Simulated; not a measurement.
# TaZn3, PBEsol: a self-consistent calculation at fixed positions

Program: an electronic-structure code (development build), plane waves with its own PAW datasets. The cell is a known structure type with other elements put in, at an estimated volume. It was generated, and needn't be a real material.

## Input

Lengths are in Å, energies in eV and positions fractional. Keys for the starting density, mixing and convergence are left out.

```yaml
crystal:
  lattice:
    - [3.944758, 0.0, 0.0]
    - [0.0, 3.944758, 0.0]
    - [0.0, 0.0, 3.944758]
  atoms:
    - { symbol: Ta, position: [0.0, 0.0, 0.0] }
    - { symbol: Zn, position: [0.0, 0.5, 0.5] }
    - { symbol: Zn, position: [0.5, 0.0, 0.5] }
    - { symbol: Zn, position: [0.5, 0.5, 0.0] }
kpoints:
  mp_grid: { grid: [5, 5, 5], shift: [0.5, 0.5, 0.5] }
magnetization:
  spin_polarized: false
scf:
  occupations: { method: gaussian, width: 0.0496 }
  lower_state_search: "off"
hamiltonian:
  pseudopotentials: { kind: paw }
  xc: pbesol
basis:
  ecutwfc: 420
```

## Result

- Free energy: -19649.4988 eV per cell, -4912.3747 eV per atom (its zero depends on the PAW datasets)
- Energy extrapolated to zero smearing: -19649.4966 eV per cell
- Valence electrons: 49
- k-points at the start of the run: 10
- Spin: not polarised

Electrons near each atom are the smooth valence density's integral over a sphere (radii in Å: Ta 1.40, Zn 1.40). The spheres may overlap, only waves up to 11 Å⁻¹ are summed, and the values aren't ionic charges.

| Atom | Electrons |
|---|---|
| Ta 1 | 11.06 |
| Zn 2 | 11.45 |
| Zn 3 | 11.45 |
| Zn 4 | 11.45 |

Long-wave Fourier components of the smooth valence density, as its integral over the cell times exp(-iG·r), in electrons:

| h k l | d, Å | Re | Im |
|---|---|---|---|
| 0 0 1 | 3.945 | -1.05 | 0.00 |
| 0 1 0 | 3.945 | -1.05 | 0.00 |
| 1 0 0 | 3.945 | -1.05 | 0.00 |
| 0 1 1 | 2.789 | -2.20 | 0.00 |
| 0 1 -1 | 2.789 | -2.20 | 0.00 |
| 1 0 1 | 2.789 | -2.20 | 0.00 |
| 1 0 -1 | 2.789 | -2.20 | 0.00 |
| 1 1 0 | 2.789 | -2.20 | 0.00 |
| 1 -1 0 | 2.789 | -2.20 | 0.00 |
| 1 1 1 | 2.277 | 25.4 | 0.00 |
| 1 1 -1 | 2.277 | 25.4 | 0.00 |
| 1 -1 1 | 2.277 | 25.4 | 0.00 |
| 1 -1 -1 | 2.277 | 25.4 | 0.00 |
| 0 0 2 | 1.972 | 22.1 | 0.00 |

This state isn't known to be the ground state.
